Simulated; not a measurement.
# F2Au3K3, PBE: a self-consistent calculation at fixed positions

Program: an electronic-structure code (development build), plane waves with its own PAW datasets. The cell is a known structure type with other elements put in, then strained and with its atoms displaced. It was generated, and needn't be a real material.

## Input

Lengths are in Å, energies in eV and positions fractional. Keys for the starting density, mixing and convergence are left out.

```yaml
crystal:
  lattice:
    - [2.924297, 4.812322, -0.071383]
    - [-3.040374, 4.879339, -0.117236]
    - [0.091947, -3.357031, 6.760189]
  atoms:
    - { symbol: F, position: [0.710692, 0.75212, 0.223687] }
    - { symbol: F, position: [0.282271, 0.240982, 0.769675] }
    - { symbol: Au, position: [0.527152, 0.522757, 0.998353] }
    - { symbol: Au, position: [0.028542, 0.488496, 0.995735] }
    - { symbol: Au, position: [0.511025, 0.992453, 0.003964] }
    - { symbol: K, position: [0.470399, 0.499332, 0.494044] }
    - { symbol: K, position: [0.113551, 0.056829, 0.275329] }
    - { symbol: K, position: [0.933135, 0.912542, 0.750167] }
kpoints:
  mp_grid: { grid: [4, 4, 3], shift: [0.0, 0.0, 0.0] }
magnetization:
  spin_polarized: false
scf:
  occupations: { method: fermi_dirac }
  lower_state_search: "off"
hamiltonian:
  pseudopotentials: { kind: paw }
  xc: pbe
basis:
  ecutwfc: 420
```

## Result

- Free energy: -45675.6706 eV per cell, -5709.4588 eV per atom (its zero depends on the PAW datasets)
- Energy extrapolated to zero smearing: -45675.6280 eV per cell
- Valence electrons: 98
- k-points at the start of the run: 26
- Spin: not polarised

Electrons near each atom are the smooth valence density's integral over a sphere (radii in Å: F 0.96, Au 1.40, K 1.40). The spheres may overlap, only waves up to 11 Å⁻¹ are summed, and the values aren't ionic charges.

| Atom | Electrons |
|---|---|
| F 1 | 6.75 |
| F 2 | 6.65 |
| Au 3 | 18.01 |
| Au 4 | 17.84 |
| Au 5 | 17.86 |
| K 6 | 7.82 |
| K 7 | 7.85 |
| K 8 | 7.86 |

Long-wave Fourier components of the smooth valence density, as its integral over the cell times exp(-iG·r), in electrons:

| h k l | d, Å | Re | Im |
|---|---|---|---|
| 0 0 1 | 6.693 | 44.7 | 0.10 |
| 0 1 0 | 4.931 | -9.61 | 2.98 |
| 1 0 0 | 4.868 | -13.7 | -2.13 |
| 1 1 -1 | 4.749 | -11.5 | -3.57 |
| 0 1 -1 | 4.631 | -16.2 | 3.38 |
| 1 0 -1 | 4.508 | -15.1 | 0.89 |
| 1 1 0 | 4.298 | -14.8 | -2.24 |
| 1 1 -2 | 3.553 | -4.07 | -2.80 |
| 1 0 1 | 3.539 | -3.40 | 4.58 |
| 0 1 1 | 3.530 | -1.59 | 1.41 |
| 0 0 2 | 3.346 | 21.8 | 1.99 |
| 0 1 -2 | 3.214 | -30.7 | 0.86 |
| 1 0 -2 | 3.148 | -27.5 | -0.91 |
| 1 1 1 | 3.035 | -29.5 | -2.20 |

This state isn't known to be the ground state.
